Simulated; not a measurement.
# Sb2Se4Cd, Hartree-Fock: a self-consistent calculation at fixed positions

Program: an electronic-structure code (development build), plane waves with its own PAW datasets. The cell is a known structure type with other elements put in, then strained and with its atoms displaced. It was generated, and needn't be a real material.

## Input

Lengths are in Å, energies in eV and positions fractional. Keys for the starting density, mixing and convergence are left out.

```yaml
crystal:
  lattice:
    - [0.009548, 5.648977, -0.09131]
    - [5.578982, 0.009548, 0.03529]
    - [2.760129, 2.917588, -5.401755]
  atoms:
    - { symbol: Sb, position: [0.735982, 0.234882, 0.497759] }
    - { symbol: Se, position: [0.372955, 0.41972, 0.739196] }
    - { symbol: Se, position: [0.593778, 0.124496, 0.260767] }
    - { symbol: Se, position: [0.902833, 0.861142, 0.712281] }
    - { symbol: Se, position: [0.147307, 0.617039, 0.303966] }
    - { symbol: Sb, position: [0.500973, 0.519426, 0.997455] }
    - { symbol: Cd, position: [0.993359, 0.992567, 0.008885] }
kpoints:
  mp_grid: { grid: [2, 2, 2], shift: [0, 0, 0] }
magnetization:
  spin_polarized: false
scf:
  occupations: { method: fermi_dirac, width: 0.037 }
hamiltonian:
  pseudopotentials: { kind: paw }
  xc: hf
basis:
  ecutwfc: 420
```

## Result

The hybrid ran on the mesh above. Its free energy and density were then corrected to a 4×4×4 mesh, by adding the change that a PBE run showed between the two meshes.

- Free energy: -42755.4071 eV per cell, -6107.9153 eV per atom (its zero depends on the PAW datasets)
- Valence electrons: 114
- k-points at the start of the run: 8
- Spin: not polarised

Electrons near each atom are the smooth valence density's integral over a sphere (radii in Å: Sb 1.40, Se 1.40, Cd 1.40). The spheres may overlap, only waves up to 11 Å⁻¹ are summed, and the values aren't ionic charges.

| Atom | Electrons |
|---|---|
| Sb 1 | 13.30 |
| Se 2 | 15.37 |
| Se 3 | 15.47 |
| Se 4 | 15.36 |
| Se 5 | 15.31 |
| Sb 6 | 13.43 |
| Cd 7 | 18.80 |

Long-wave Fourier components of the smooth valence density, as its integral over the cell times exp(-iG·r), in electrons:

| h k l | d, Å | Re | Im |
|---|---|---|---|
| 0 0 1 | 5.371 | 7.35 | -0.54 |
| 1 0 1 | 5.067 | 1.73 | -5.26 |
| 0 1 0 | 4.977 | 2.59 | -6.14 |
| 1 0 0 | 4.932 | 2.48 | 7.16 |
| 0 1 1 | 4.925 | 0.80 | 4.80 |
| 1 1 1 | 3.976 | 14.8 | -5.74 |
| 1 -1 0 | 3.961 | 14.8 | 1.58 |
| 1 -1 1 | 3.238 | 33.3 | 44.0 |
| 1 1 2 | 3.217 | 27.9 | -40.9 |
| 1 1 0 | 3.175 | 34.8 | 46.5 |
| 1 -1 -1 | 3.140 | 33.8 | -41.8 |
| 1 0 2 | 3.070 | 13.6 | 10.6 |
| 0 1 -1 | 3.031 | 8.80 | 10.7 |
| 0 1 2 | 2.996 | 7.23 | -15.1 |

This state isn't known to be the ground state.
